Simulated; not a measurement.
# Pt3TbB, PBE: a self-consistent calculation at fixed positions

Program: an electronic-structure code (development build), plane waves with its own PAW datasets. The cell is a known structure type with other elements put in, then strained and with its atoms displaced. It was generated, and needn't be a real material.

## Input

Lengths are in Å, energies in eV and positions fractional. Keys for the starting density, mixing and convergence are left out.

```yaml
crystal:
  lattice:
    - [4.220378, 0.003203, 0.000291]
    - [0.003203, 4.206832, -0.002742]
    - [0.000291, -0.002742, 4.212195]
  atoms:
    - { symbol: Pt, position: [0.003107, 0.519441, 0.491083] }
    - { symbol: Pt, position: [0.474691, 0.969858, 0.488117] }
    - { symbol: Pt, position: [0.51627, 0.482374, 0.017392] }
    - { symbol: Tb, position: [0.952504, 0.000661, 0.048822], spin: 6.0 }
    - { symbol: B, position: [0.513285, 0.509047, 0.48451] }
kpoints:
  mp_grid: { grid: [4, 4, 4], shift: [0.0, 0.0, 0.0] }
magnetization:
  spin_polarized: true
scf:
  occupations: { method: tetrahedron }
hamiltonian:
  pseudopotentials: { kind: paw }
  xc: pbe
basis:
  ecutwfc: 420
```

## Result

- Free energy: -47670.9878 eV per cell, -9534.1976 eV per atom (its zero depends on the PAW datasets)
- Valence electrons: 76
- k-points at the start of the run: 36
- Spin: collinear
- Total spin moment of the cell: about 6.0 μB

Electrons near each atom are the smooth valence density's integral over a sphere (radii in Å: Pt 1.40, Tb 1.40, B 1.15). The spheres may overlap, only waves up to 11 Å⁻¹ are summed, and the values aren't ionic charges. The spin moments are the program's own, from other spheres that don't overlap.

| Atom | Electrons | Spin moment, μB |
|---|---|---|
| Pt 1 | 17.31 | 0.03 |
| Pt 2 | 17.36 | 0.02 |
| Pt 3 | 17.33 | 0.01 |
| Tb 4 | 16.98 | 5.84 |
| B 5 | 3.73 | 0.01 |

Long-wave Fourier components of the smooth valence density, as its integral over the cell times exp(-iG·r), in electrons:

| h k l | d, Å | Re | Im |
|---|---|---|---|
| 1 0 0 | 4.220 | -1.85 | 3.37 |
| 0 0 1 | 4.212 | -2.15 | -7.87 |
| 0 1 0 | 4.207 | -1.52 | 2.82 |
| 1 1 0 | 2.982 | 2.23 | 1.04 |
| 1 0 1 | 2.982 | 1.94 | 4.32 |
| 1 0 -1 | 2.981 | -0.10 | 7.95 |
| 0 1 -1 | 2.978 | 1.58 | -2.34 |
| 1 -1 0 | 2.977 | 1.26 | 0.32 |
| 0 1 1 | 2.975 | 1.77 | -7.04 |
| 1 1 -1 | 2.435 | 32.2 | 7.35 |
| 1 1 1 | 2.433 | 33.6 | 1.87 |
| 1 -1 1 | 2.432 | 33.8 | -1.16 |
| 1 -1 -1 | 2.430 | 32.5 | 4.17 |
| 2 0 0 | 2.110 | 27.7 | 4.93 |

This state isn't known to be the ground state. An open f shell has many self-consistent states, and a run often ends in a higher one.
